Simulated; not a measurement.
# CoBa2H, PBE: a self-consistent calculation at fixed positions

Program: an electronic-structure code (development build), plane waves with its own PAW datasets. The cell is a known structure type with other elements put in, at an estimated volume. It was generated, and needn't be a real material.

## Input

Lengths are in Å, energies in eV and positions fractional. Keys for the starting density, mixing and convergence are left out.

```yaml
crystal:
  lattice:
    - [4.057812, 0.0, 0.0]
    - [-2.028906, 3.51417, 0.0]
    - [0.0, -2.342776, 6.884975]
  atoms:
    - { symbol: Co, position: [0.5, 0.0, 0.5] }
    - { symbol: Ba, position: [0.24004, 0.48008, 0.72012] }
    - { symbol: Ba, position: [0.75996, 0.51992, 0.27988] }
    - { symbol: H, position: [0.0, 0.0, 0.0] }
kpoints:
  mp_grid: { grid: [5, 5, 3], shift: [0.0, 0.5, 0.0] }
magnetization:
  spin_polarized: false
scf:
  occupations: { method: fermi_dirac, width: 0.0175 }
  lower_state_search: "off"
hamiltonian:
  pseudopotentials: { kind: paw }
  xc: pbe
basis:
  ecutwfc: 420
```

## Result

- Free energy: -17039.4769 eV per cell, -4259.8692 eV per atom (its zero depends on the PAW datasets)
- Energy extrapolated to zero smearing: -17039.4754 eV per cell
- Valence electrons: 38
- k-points at the start of the run: 24
- Spin: not polarised

Electrons near each atom are the smooth valence density's integral over a sphere (radii in Å: Co 1.39, Ba 1.40, H 0.66). The spheres may overlap, only waves up to 11 Å⁻¹ are summed, and the values aren't ionic charges.

| Atom | Electrons |
|---|---|
| Co 1 | 16.80 |
| Ba 2 | 7.51 |
| Ba 3 | 7.51 |
| H 4 | 0.58 |

Long-wave Fourier components of the smooth valence density, as its integral over the cell times exp(-iG·r), in electrons:

| h k l | d, Å | Re | Im |
|---|---|---|---|
| 0 0 1 | 6.885 | -18.1 | 0.00 |
| 0 1 -1 | 3.464 | -12.2 | 0.00 |
| 1 0 0 | 3.464 | -12.2 | 0.00 |
| 1 -1 0 | 3.464 | -12.2 | 0.00 |
| 0 0 2 | 3.442 | 6.43 | 0.00 |
| 0 1 0 | 3.327 | 6.12 | 0.00 |
| 1 0 -1 | 3.327 | 6.13 | 0.00 |
| 1 -1 1 | 3.327 | 6.13 | 0.00 |
| 0 1 -2 | 2.905 | 19.6 | 0.00 |
| 1 0 1 | 2.905 | 19.6 | 0.00 |
| 1 -1 -1 | 2.905 | 19.6 | 0.00 |
| 0 1 1 | 2.677 | -9.60 | 0.00 |
| 1 0 -2 | 2.677 | -9.62 | 0.00 |
| 1 -1 2 | 2.677 | -9.62 | 0.00 |

This state isn't known to be the ground state.
